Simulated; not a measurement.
# EuSi2, PBE: a self-consistent calculation at fixed positions

Program: an electronic-structure code (development build), plane waves with its own PAW datasets. The cell is a known structure type with other elements put in, then strained and with its atoms displaced. It was generated, and needn't be a real material.

## Input

Lengths are in Å, energies in eV and positions fractional. Keys for the starting density, mixing and convergence are left out.

```yaml
crystal:
  lattice:
    - [3.920708, -0.053407, 0.165814]
    - [-2.006605, 3.537393, -0.022619]
    - [0.179235, 0.075249, 4.326068]
  atoms:
    - { symbol: Eu, position: [0.971292, 0.948632, 0.960645] }
    - { symbol: Si, position: [0.273355, 0.655535, 0.533067] }
    - { symbol: Si, position: [0.689073, 0.373421, 0.508901] }
kpoints:
  mp_grid: { grid: [5, 5, 4], shift: [0.0, 0.5, 0.5] }
magnetization:
  spin_polarized: false
scf:
  occupations: { method: fermi_dirac }
  lower_state_search: "off"
hamiltonian:
  pseudopotentials: { kind: paw }
  xc: pbe
basis:
  ecutwfc: 420
```

## Result

- Free energy: -10032.1513 eV per cell, -3344.0504 eV per atom (its zero depends on the PAW datasets)
- Energy extrapolated to zero smearing: -10031.7711 eV per cell
- Valence electrons: 25
- k-points at the start of the run: 50
- Spin: not polarised

Electrons near each atom are the smooth valence density's integral over a sphere (radii in Å: Eu 1.40, Si 1.40). The spheres may overlap, only waves up to 11 Å⁻¹ are summed, and the values aren't ionic charges.

| Atom | Electrons |
|---|---|
| Eu 1 | 14.86 |
| Si 2 | 3.82 |
| Si 3 | 3.80 |

Long-wave Fourier components of the smooth valence density, as its integral over the cell times exp(-iG·r), in electrons:

| h k l | d, Å | Re | Im |
|---|---|---|---|
| 0 0 1 | 4.312 | 7.77 | 3.69 |
| 0 1 0 | 3.508 | 8.29 | 3.69 |
| 1 -1 0 | 3.458 | 8.88 | -1.96 |
| 1 0 0 | 3.374 | 9.75 | 1.82 |
| 1 0 1 | 2.782 | 8.63 | 3.72 |
| 1 -1 1 | 2.776 | 9.80 | 1.01 |
| 0 1 1 | 2.771 | 8.42 | 4.59 |
| 0 1 -1 | 2.674 | 9.61 | 0.67 |
| 1 -1 -1 | 2.626 | 8.56 | -2.87 |
| 1 0 -1 | 2.548 | 8.16 | -0.52 |
| 0 0 2 | 2.156 | 6.05 | 3.00 |
| 1 -2 0 | 2.033 | 5.50 | -2.66 |
| 1 1 0 | 1.982 | 5.01 | 2.80 |
| 2 -1 0 | 1.955 | 5.54 | 0.19 |

This state isn't known to be the ground state.
